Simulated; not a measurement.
# Zn2O2H2Ho, PBE: a self-consistent calculation at fixed positions

Program: an electronic-structure code (development build), plane waves with its own PAW datasets. The cell is a stack of two films. It was generated, and needn't be a real material.

## Input

Lengths are in Å, energies in eV and positions fractional. Keys for the starting density, mixing and convergence are left out.

```yaml
crystal:
  lattice:
    - [3.580602, -0.002406, -0.005356]
    - [1.788216, 3.096607, -0.012697]
    - [-0.013612, -0.029398, 9.082957]
  atoms:
    - { symbol: Zn, position: [0.428779, 0.494995, 0.437058] }
    - { symbol: Zn, position: [0.739964, 0.869487, 0.16972] }
    - { symbol: O, position: [0.39159, 0.504017, 0.109837] }
    - { symbol: O, position: [0.735901, 0.87103, 0.37236] }
    - { symbol: H, position: [0.481617, 0.996161, 0.879508] }
    - { symbol: H, position: [0.828104, 0.30034, 0.681025] }
    - { symbol: Ho, position: [0.140313, 0.676535, 0.789069] }
kpoints:
  mp_grid: { grid: [6, 6, 2], shift: [0.0, 0.0, 0.0] }
magnetization:
  spin_polarized: false
scf:
  occupations: { method: fermi_dirac }
  lower_state_search: "off"
hamiltonian:
  pseudopotentials: { kind: paw }
  xc: pbe
basis:
  ecutwfc: 420
```

## Result

- Free energy: -19121.9207 eV per cell, -2731.7030 eV per atom (its zero depends on the PAW datasets)
- Energy extrapolated to zero smearing: -19121.5744 eV per cell
- Valence electrons: 59
- k-points at the start of the run: 40
- Spin: not polarised

Electrons near each atom are the smooth valence density's integral over a sphere (radii in Å: Zn 1.40, O 0.95, H 0.66, Ho 1.40). The spheres may overlap, only waves up to 11 Å⁻¹ are summed, and the values aren't ionic charges.

| Atom | Electrons |
|---|---|
| Zn 1 | 11.07 |
| Zn 2 | 11.62 |
| O 3 | 5.53 |
| O 4 | 5.62 |
| H 5 | 0.68 |
| H 6 | 0.65 |
| Ho 7 | 18.92 |

Long-wave Fourier components of the smooth valence density, as its integral over the cell times exp(-iG·r), in electrons:

| h k l | d, Å | Re | Im |
|---|---|---|---|
| 0 0 1 | 9.083 | 0.60 | -1.66 |
| 0 0 2 | 4.541 | -12.8 | 6.78 |
| 1 0 0 | 3.102 | -3.89 | -3.62 |
| 1 1 0 | 3.098 | 6.41 | 27.0 |
| 0 1 0 | 3.098 | -9.74 | 21.1 |
| 0 0 3 | 3.028 | -19.5 | -24.3 |
| 0 1 -1 | 2.938 | 7.41 | 10.8 |
| 1 1 -1 | 2.938 | -2.72 | -5.96 |
| 1 0 1 | 2.936 | 22.3 | 13.0 |
| 1 0 -1 | 2.935 | -11.2 | -14.6 |
| 1 1 1 | 2.927 | -5.71 | 10.6 |
| 0 1 1 | 2.926 | 0.64 | -2.33 |
| 0 1 -2 | 2.567 | -0.62 | -7.52 |
| 1 1 -2 | 2.566 | 7.96 | -14.1 |

This state isn't known to be the ground state.
